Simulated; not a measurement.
# Ni5PtO6, r2SCAN: a self-consistent calculation at fixed positions

Program: an electronic-structure code (development build), plane waves with its own PAW datasets. The cell is a known structure type with other elements put in, then strained and with its atoms displaced. It was generated, and needn't be a real material.

## Input

Lengths are in Å, energies in eV and positions fractional. Keys for the starting density, mixing and convergence are left out.

```yaml
crystal:
  lattice:
    - [2.454223, 3.968809, -0.050313]
    - [2.418899, -3.945798, 0.009375]
    - [1.760178, 0.043918, -4.648927]
  atoms:
    - { symbol: Ni, position: [0.628669, 0.308124, 0.02434] }
    - { symbol: Ni, position: [0.40414, 0.651676, 0.986268] }
    - { symbol: Ni, position: [0.816322, 0.144328, 0.513344] }
    - { symbol: Ni, position: [0.214996, 0.86054, 0.476007] }
    - { symbol: Ni, position: [0.519474, 0.4529, 0.510642] }
    - { symbol: Pt, position: [0.978297, 0.00376, 0.997234] }
    - { symbol: O, position: [0.620072, 0.896541, 0.221748] }
    - { symbol: O, position: [0.082463, 0.35578, 0.751024] }
    - { symbol: O, position: [0.334873, 0.088629, 0.773949] }
    - { symbol: O, position: [0.963315, 0.656095, 0.183588] }
    - { symbol: O, position: [0.779048, 0.778676, 0.781034] }
    - { symbol: O, position: [0.242441, 0.217708, 0.191205] }
kpoints:
  mp_grid: { grid: [5, 5, 4], shift: [0.0, 0.0, 0.5] }
magnetization:
  spin_polarized: false
scf:
  occupations: { method: fermi_dirac }
  lower_state_search: "off"
hamiltonian:
  pseudopotentials: { kind: paw }
  xc: r2scan
basis:
  ecutwfc: 500
```

## Result

- Free energy: -45143.9791 eV per cell, -3761.9983 eV per atom (its zero depends on the PAW datasets)
- Energy extrapolated to zero smearing: -45143.7955 eV per cell
- Valence electrons: 144
- k-points at the start of the run: 50
- Spin: not polarised

Electrons near each atom are the smooth valence density's integral over a sphere (radii in Å: Ni 1.38, Pt 1.40, O 0.95). The spheres may overlap, only waves up to 11 Å⁻¹ are summed, and the values aren't ionic charges.

| Atom | Electrons |
|---|---|
| Ni 1 | 19.25 |
| Ni 2 | 19.71 |
| Ni 3 | 18.30 |
| Ni 4 | 18.30 |
| Ni 5 | 18.96 |
| Pt 6 | 22.25 |
| O 7 | 6.32 |
| O 8 | 6.19 |
| O 9 | 6.36 |
| O 10 | 6.12 |
| O 11 | 6.25 |
| O 12 | 6.21 |

Long-wave Fourier components of the smooth valence density, as its integral over the cell times exp(-iG·r), in electrons:

| h k l | d, Å | Re | Im |
|---|---|---|---|
| 0 0 1 | 4.634 | 5.10 | -0.04 |
| 1 -1 0 | 3.957 | 10.8 | -1.91 |
| 1 0 0 | 3.945 | -11.4 | 2.75 |
| 0 1 0 | 3.934 | 7.63 | -6.23 |
| 1 0 1 | 3.637 | -2.60 | 3.78 |
| 0 1 1 | 3.589 | -1.28 | 2.11 |
| 1 -1 1 | 3.032 | 3.45 | 10.1 |
| 1 -1 -1 | 2.987 | 14.3 | 1.07 |
| 0 1 -1 | 2.629 | -8.64 | 4.70 |
| 1 0 -1 | 2.617 | -4.51 | 0.88 |
| 1 1 1 | 2.414 | -4.13 | 1.56 |
| 1 0 2 | 2.356 | -7.92 | 5.61 |
| 0 1 2 | 2.333 | -12.4 | -1.16 |
| 0 0 2 | 2.317 | 46.6 | -5.19 |

This state isn't known to be the ground state.
